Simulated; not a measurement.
# CoW2B2, PBE: a self-consistent calculation at fixed positions

Program: an electronic-structure code (development build), plane waves with its own PAW datasets. The cell is strained, with displaced atoms. It was generated, and needn't be a real material.

## Input

Lengths are in Å, energies in eV and positions fractional. Keys for the starting density, mixing and convergence are left out.

```yaml
crystal:
  lattice:
    - [0.024178, -0.007335, 3.181009]
    - [3.529059, -2.286054, 1.622695]
    - [3.512383, 2.297683, -1.568852]
  atoms:
    - { symbol: Co, position: [0.040556, 0.983576, 0.028265] }
    - { symbol: W, position: [0.530965, 0.706069, 0.725722] }
    - { symbol: W, position: [0.518625, 0.321338, 0.309049] }
    - { symbol: B, position: [0.803458, 0.717883, 0.316867] }
    - { symbol: B, position: [0.20785, 0.322887, 0.691485] }
kpoints:
  mp_grid: { grid: [7, 5, 5], shift: [0.5, 0.0, 0.5] }
magnetization:
  spin_polarized: false
scf:
  occupations: { method: fermi_dirac, width: 0.0292 }
  lower_state_search: "off"
hamiltonian:
  pseudopotentials: { kind: paw }
  xc: pbe
basis:
  ecutwfc: 420
```

## Result

- Free energy: -26209.6573 eV per cell, -5241.9315 eV per atom (its zero depends on the PAW datasets)
- Energy extrapolated to zero smearing: -26209.6537 eV per cell
- Valence electrons: 51
- k-points at the start of the run: 88
- Spin: not polarised

Electrons near each atom are the smooth valence density's integral over a sphere (radii in Å: Co 1.39, W 1.40, B 1.15). The spheres may overlap, only waves up to 11 Å⁻¹ are summed, and the values aren't ionic charges.

| Atom | Electrons |
|---|---|
| Co 1 | 17.67 |
| W 2 | 12.81 |
| W 3 | 12.82 |
| B 4 | 3.43 |
| B 5 | 3.34 |

Long-wave Fourier components of the smooth valence density, as its integral over the cell times exp(-iG·r), in electrons:

| h k l | d, Å | Re | Im |
|---|---|---|---|
| 0 0 1 | 3.843 | 7.61 | -1.94 |
| 0 1 0 | 3.831 | 6.20 | 2.19 |
| 0 1 1 | 3.520 | 3.24 | 1.20 |
| 1 1 0 | 2.915 | 14.1 | -2.53 |
| 1 0 -1 | 2.882 | 13.9 | -1.14 |
| 1 1 -1 | 2.618 | 0.46 | 1.81 |
| 1 0 0 | 2.606 | -0.12 | -1.07 |
| 0 1 -1 | 2.288 | 18.9 | 3.36 |
| 1 2 0 | 2.111 | 16.7 | -2.75 |
| 1 1 1 | 2.109 | 16.6 | -5.77 |
| 0 1 2 | 2.091 | 15.3 | -4.36 |
| 1 0 -2 | 2.090 | 17.5 | 1.45 |
| 0 2 1 | 2.086 | 16.3 | -1.56 |
| 1 -1 -1 | 2.080 | 16.5 | -1.48 |

This state isn't known to be the ground state.
